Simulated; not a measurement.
# Ge4Mg2Yb4, PBE: a self-consistent calculation at fixed positions

Program: an electronic-structure code (development build), plane waves with its own PAW datasets. The cell is a known structure type with other elements put in, then strained and with its atoms displaced. It was generated, and needn't be a real material.

## Input

Lengths are in Å, energies in eV and positions fractional. Keys for the starting density, mixing and convergence are left out.

```yaml
crystal:
  lattice:
    - [7.014414, 0.05244, 0.067384]
    - [0.05244, 6.917633, 0.018189]
    - [0.03958, 0.010684, 4.11045]
  atoms:
    - { symbol: Ge, position: [0.109584, 0.624934, 0.55543] }
    - { symbol: Ge, position: [0.394754, 0.159312, 0.518532] }
    - { symbol: Ge, position: [0.872483, 0.339086, 0.547581] }
    - { symbol: Ge, position: [0.653756, 0.895088, 0.497771] }
    - { symbol: Mg, position: [0.02565, 0.97813, 0.512859] }
    - { symbol: Mg, position: [0.436032, 0.5274, 0.540083] }
    - { symbol: Yb, position: [0.162505, 0.316762, 0.975669] }
    - { symbol: Yb, position: [0.695183, 0.186116, 0.993613] }
    - { symbol: Yb, position: [0.822916, 0.684626, 0.963807] }
    - { symbol: Yb, position: [0.33263, 0.777754, 0.951268] }
kpoints:
  mp_grid: { grid: [3, 3, 5], shift: [0.5, 0.5, 0.5] }
magnetization:
  spin_polarized: false
scf:
  occupations: { method: fermi_dirac }
  lower_state_search: "off"
hamiltonian:
  pseudopotentials: { kind: paw }
  xc: pbe
basis:
  ecutwfc: 420
```

## Result

- Free energy: -76209.4621 eV per cell, -7620.9462 eV per atom (its zero depends on the PAW datasets)
- Energy extrapolated to zero smearing: -76209.2228 eV per cell
- Valence electrons: 172
- k-points at the start of the run: 23
- Spin: not polarised

Electrons near each atom are the smooth valence density's integral over a sphere (radii in Å: Ge 1.40, Mg 1.40, Yb 1.40). The spheres may overlap, only waves up to 11 Å⁻¹ are summed, and the values aren't ionic charges.

| Atom | Electrons |
|---|---|
| Ge 1 | 13.48 |
| Ge 2 | 13.14 |
| Ge 3 | 13.26 |
| Ge 4 | 13.19 |
| Mg 5 | 9.16 |
| Mg 6 | 9.35 |
| Yb 7 | 22.24 |
| Yb 8 | 22.26 |
| Yb 9 | 22.22 |
| Yb 10 | 22.27 |

Long-wave Fourier components of the smooth valence density, as its integral over the cell times exp(-iG·r), in electrons:

| h k l | d, Å | Re | Im |
|---|---|---|---|
| 1 0 0 | 7.013 | 4.94 | 1.28 |
| 0 1 0 | 6.917 | -4.11 | -0.48 |
| 1 1 0 | 4.962 | -14.2 | 8.88 |
| 1 -1 0 | 4.888 | -21.4 | 12.8 |
| 0 0 1 | 4.110 | 15.3 | 25.0 |
| 1 0 1 | 3.576 | 5.92 | 6.84 |
| 0 1 1 | 3.541 | -11.2 | -4.78 |
| 0 1 -1 | 3.526 | -0.99 | 8.21 |
| 1 0 -1 | 3.517 | -3.21 | 0.25 |
| 2 0 0 | 3.506 | -28.9 | 5.93 |
| 0 2 0 | 3.458 | -45.1 | -7.40 |
| 1 1 1 | 3.192 | -3.23 | -8.26 |
| 1 -1 1 | 3.161 | -8.39 | -0.93 |
| 2 1 0 | 3.147 | -21.5 | -8.55 |

This state isn't known to be the ground state.
